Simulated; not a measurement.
# O4Cl2Zn2Bi2, PBE: a self-consistent calculation at fixed positions

Program: an electronic-structure code (development build), plane waves with its own PAW datasets. The cell is a known structure type with other elements put in, then strained and with its atoms displaced. It was generated, and needn't be a real material.

## Input

Lengths are in Å, energies in eV and positions fractional. Keys for the starting density, mixing and convergence are left out.

```yaml
crystal:
  lattice:
    - [7.309278, -0.031232, 0.021632]
    - [-0.017039, 4.036886, -0.027635]
    - [-1.14968, -0.034649, 5.716596]
  atoms:
    - { symbol: O, position: [0.864501, 0.247372, 0.510506] }
    - { symbol: O, position: [0.132868, 0.759638, 0.495245] }
    - { symbol: O, position: [0.397077, 0.239881, 0.55278] }
    - { symbol: O, position: [0.60583, 0.761883, 0.441471] }
    - { symbol: Cl, position: [0.809031, 0.774698, 0.029678] }
    - { symbol: Cl, position: [0.175454, 0.255528, 0.967895] }
    - { symbol: Zn, position: [0.910953, 0.757419, 0.660374] }
    - { symbol: Zn, position: [0.091592, 0.238253, 0.341566] }
    - { symbol: Bi, position: [0.597638, 0.24348, 0.320014] }
    - { symbol: Bi, position: [0.397314, 0.742764, 0.687538] }
kpoints:
  mp_grid: { grid: [3, 5, 3], shift: [0.5, 0.5, 0.0] }
magnetization:
  spin_polarized: false
scf:
  occupations: { method: fermi_dirac }
  lower_state_search: "off"
hamiltonian:
  pseudopotentials: { kind: paw }
  xc: pbe
basis:
  ecutwfc: 420
```

## Result

- Free energy: -35861.3265 eV per cell, -3586.1326 eV per atom (its zero depends on the PAW datasets)
- Energy extrapolated to zero smearing: -35861.3265 eV per cell
- Valence electrons: 92
- k-points at the start of the run: 23
- Spin: not polarised

Electrons near each atom are the smooth valence density's integral over a sphere (radii in Å: O 0.95, Cl 1.28, Zn 1.40, Bi 1.40). The spheres may overlap, only waves up to 11 Å⁻¹ are summed, and the values aren't ionic charges.

| Atom | Electrons |
|---|---|
| O 1 | 5.69 |
| O 2 | 5.70 |
| O 3 | 5.75 |
| O 4 | 5.75 |
| Cl 5 | 6.23 |
| Cl 6 | 6.23 |
| Zn 7 | 11.16 |
| Zn 8 | 11.14 |
| Bi 9 | 13.02 |
| Bi 10 | 12.93 |

Long-wave Fourier components of the smooth valence density, as its integral over the cell times exp(-iG·r), in electrons:

| h k l | d, Å | Re | Im |
|---|---|---|---|
| 1 0 0 | 7.170 | 1.24 | -0.05 |
| 0 0 1 | 5.720 | -31.3 | 0.38 |
| 1 0 -1 | 4.966 | -3.44 | -0.45 |
| 1 0 1 | 4.100 | 8.29 | 0.61 |
| 0 1 0 | 4.037 | 2.79 | -0.06 |
| 2 0 0 | 3.585 | 9.02 | -0.57 |
| 1 -1 0 | 3.534 | 6.29 | 0.97 |
| 1 1 0 | 3.501 | -4.59 | 0.92 |
| 2 0 -1 | 3.344 | 18.5 | 0.08 |
| 0 1 -1 | 3.320 | 24.3 | 1.50 |
| 0 1 1 | 3.277 | -26.3 | -0.55 |
| 1 1 -1 | 3.139 | -5.36 | -1.01 |
| 1 -1 -1 | 3.126 | 5.78 | 1.70 |
| 1 -1 1 | 2.900 | 7.78 | 1.11 |

This state isn't known to be the ground state.
